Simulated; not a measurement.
# Ir2Cu2Se10Rb2, PBE: a self-consistent calculation at fixed positions

Program: an electronic-structure code (development build), plane waves with its own PAW datasets. The cell is a known structure type with other elements put in, then strained and with its atoms displaced. It was generated, and needn't be a real material.

## Input

Lengths are in Å, energies in eV and positions fractional. Keys for the starting density, mixing and convergence are left out.

```yaml
crystal:
  lattice:
    - [6.415574, -0.067404, -0.076312]
    - [-0.078335, 7.329301, -0.030282]
    - [-2.069689, -0.015998, 8.936228]
  atoms:
    - { symbol: Ir, position: [0.499308, 0.006115, 0.494174] }
    - { symbol: Ir, position: [0.487673, 0.483183, 0.503312] }
    - { symbol: Cu, position: [0.124605, 0.236776, 0.60647] }
    - { symbol: Cu, position: [0.889682, 0.750684, 0.386827] }
    - { symbol: Se, position: [0.717701, 0.245824, 0.639265] }
    - { symbol: Se, position: [0.288538, 0.753958, 0.3566] }
    - { symbol: Se, position: [0.722039, 0.234777, 0.882922] }
    - { symbol: Se, position: [0.304739, 0.738105, 0.114682] }
    - { symbol: Se, position: [0.066159, 0.745107, 0.677718] }
    - { symbol: Se, position: [0.964696, 0.258939, 0.351959] }
    - { symbol: Se, position: [0.303266, 0.00264, 0.720619] }
    - { symbol: Se, position: [0.688473, 0.481723, 0.284229] }
    - { symbol: Se, position: [0.697517, 0.993905, 0.287735] }
    - { symbol: Se, position: [0.33785, 0.503961, 0.715027] }
    - { symbol: Rb, position: [0.282682, 0.258328, 0.057804] }
    - { symbol: Rb, position: [0.761484, 0.736649, 0.94248] }
kpoints:
  mp_grid: { grid: [3, 3, 2], shift: [0.5, 0.5, 0.0] }
magnetization:
  spin_polarized: false
scf:
  occupations: { method: fermi_dirac, width: 0.0956 }
  lower_state_search: "off"
hamiltonian:
  pseudopotentials: { kind: paw }
  xc: pbe
basis:
  ecutwfc: 420
```

## Result

- Free energy: -98349.6696 eV per cell, -6146.8544 eV per atom (its zero depends on the PAW datasets)
- Energy extrapolated to zero smearing: -98349.5320 eV per cell
- Valence electrons: 250
- k-points at the start of the run: 10
- Spin: not polarised

Electrons near each atom are the smooth valence density's integral over a sphere (radii in Å: Ir 1.40, Cu 1.40, Se 1.40, Rb 1.40). The spheres may overlap, only waves up to 11 Å⁻¹ are summed, and the values aren't ionic charges.

| Atom | Electrons |
|---|---|
| Ir 1 | 15.89 |
| Ir 2 | 15.90 |
| Cu 3 | 18.74 |
| Cu 4 | 18.57 |
| Se 5 | 15.32 |
| Se 6 | 15.23 |
| Se 7 | 15.10 |
| Se 8 | 15.07 |
| Se 9 | 14.99 |
| Se 10 | 15.00 |
| Se 11 | 15.12 |
| Se 12 | 15.03 |
| Se 13 | 15.06 |
| Se 14 | 15.13 |
| Rb 15 | 7.45 |
| Rb 16 | 7.45 |

Long-wave Fourier components of the smooth valence density, as its integral over the cell times exp(-iG·r), in electrons:

| h k l | d, Å | Re | Im |
|---|---|---|---|
| 0 0 1 | 8.911 | -70.1 | 0.68 |
| 0 1 0 | 7.328 | 0.49 | -3.16 |
| 1 0 0 | 6.232 | -13.5 | -3.03 |
| 1 0 -1 | 5.793 | -31.3 | 2.05 |
| 0 1 -1 | 5.684 | -34.4 | 3.42 |
| 0 1 1 | 5.636 | 31.2 | 7.23 |
| 1 -1 0 | 4.801 | -23.1 | -0.41 |
| 1 1 0 | 4.695 | 29.2 | 2.70 |
| 1 0 1 | 4.618 | 24.3 | 2.26 |
| 1 -1 -1 | 4.579 | -20.6 | -0.76 |
| 1 1 -1 | 4.511 | 16.3 | -3.84 |
| 0 0 2 | 4.455 | -20.2 | 3.96 |
| 1 0 -2 | 4.116 | 41.8 | -6.42 |
| 1 -1 1 | 3.945 | 7.97 | 1.85 |

This state isn't known to be the ground state.
